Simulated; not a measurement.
# AlGa, PBE: a self-consistent calculation at fixed positions

Program: an electronic-structure code (development build), plane waves with its own PAW datasets. The cell is a known structure type with other elements put in, then strained and with its atoms displaced. It was generated, and needn't be a real material.

## Input

Lengths are in Å, energies in eV and positions fractional. Keys for the starting density, mixing and convergence are left out.

```yaml
crystal:
  lattice:
    - [0.040411, 2.690177, 2.801055]
    - [2.662553, 0.096778, 2.744688]
    - [2.750761, 2.722018, 0.00857]
  atoms:
    - { symbol: Al, position: [0.989978, 0.985669, 0.009519] }
    - { symbol: Ga, position: [0.273299, 0.264588, 0.222401] }
kpoints:
  mp_grid: { grid: [6, 6, 6], shift: [0.5, 0.0, 0.0] }
magnetization:
  spin_polarized: false
scf:
  occupations: { method: fermi_dirac }
  lower_state_search: "off"
hamiltonian:
  pseudopotentials: { kind: paw }
  xc: pbe
basis:
  ecutwfc: 420
```

## Result

- Free energy: -4318.7288 eV per cell, -2159.3644 eV per atom (its zero depends on the PAW datasets)
- Energy extrapolated to zero smearing: -4318.7114 eV per cell
- Valence electrons: 16
- k-points at the start of the run: 108
- Spin: not polarised

Electrons near each atom are the smooth valence density's integral over a sphere (radii in Å: Al 1.40, Ga 1.40). The spheres may overlap, only waves up to 11 Å⁻¹ are summed, and the values aren't ionic charges.

| Atom | Electrons |
|---|---|
| Al 1 | 2.43 |
| Ga 2 | 12.43 |

Long-wave Fourier components of the smooth valence density, as its integral over the cell times exp(-iG·r), in electrons:

| h k l | d, Å | Re | Im |
|---|---|---|---|
| 1 1 1 | 3.178 | 1.23 | 9.43 |
| 0 0 1 | 3.165 | 2.24 | -9.26 |
| 1 0 0 | 3.111 | -0.81 | -9.10 |
| 0 1 0 | 3.027 | -0.36 | -9.02 |
| 1 1 0 | 2.768 | -8.09 | 2.14 |
| 0 1 1 | 2.684 | -8.20 | -0.68 |
| 1 0 1 | 2.655 | -8.18 | -0.24 |
| 1 0 -1 | 1.945 | 6.26 | -2.13 |
| 2 1 1 | 1.940 | 6.44 | -1.43 |
| 1 1 2 | 1.935 | 6.63 | 0.73 |
| 1 2 1 | 1.909 | 6.42 | -1.06 |
| 0 1 -1 | 1.893 | 6.24 | -1.75 |
| 1 -1 0 | 1.843 | 6.25 | -0.34 |
| 2 1 0 | 1.670 | 2.05 | 5.42 |

This state isn't known to be the ground state.
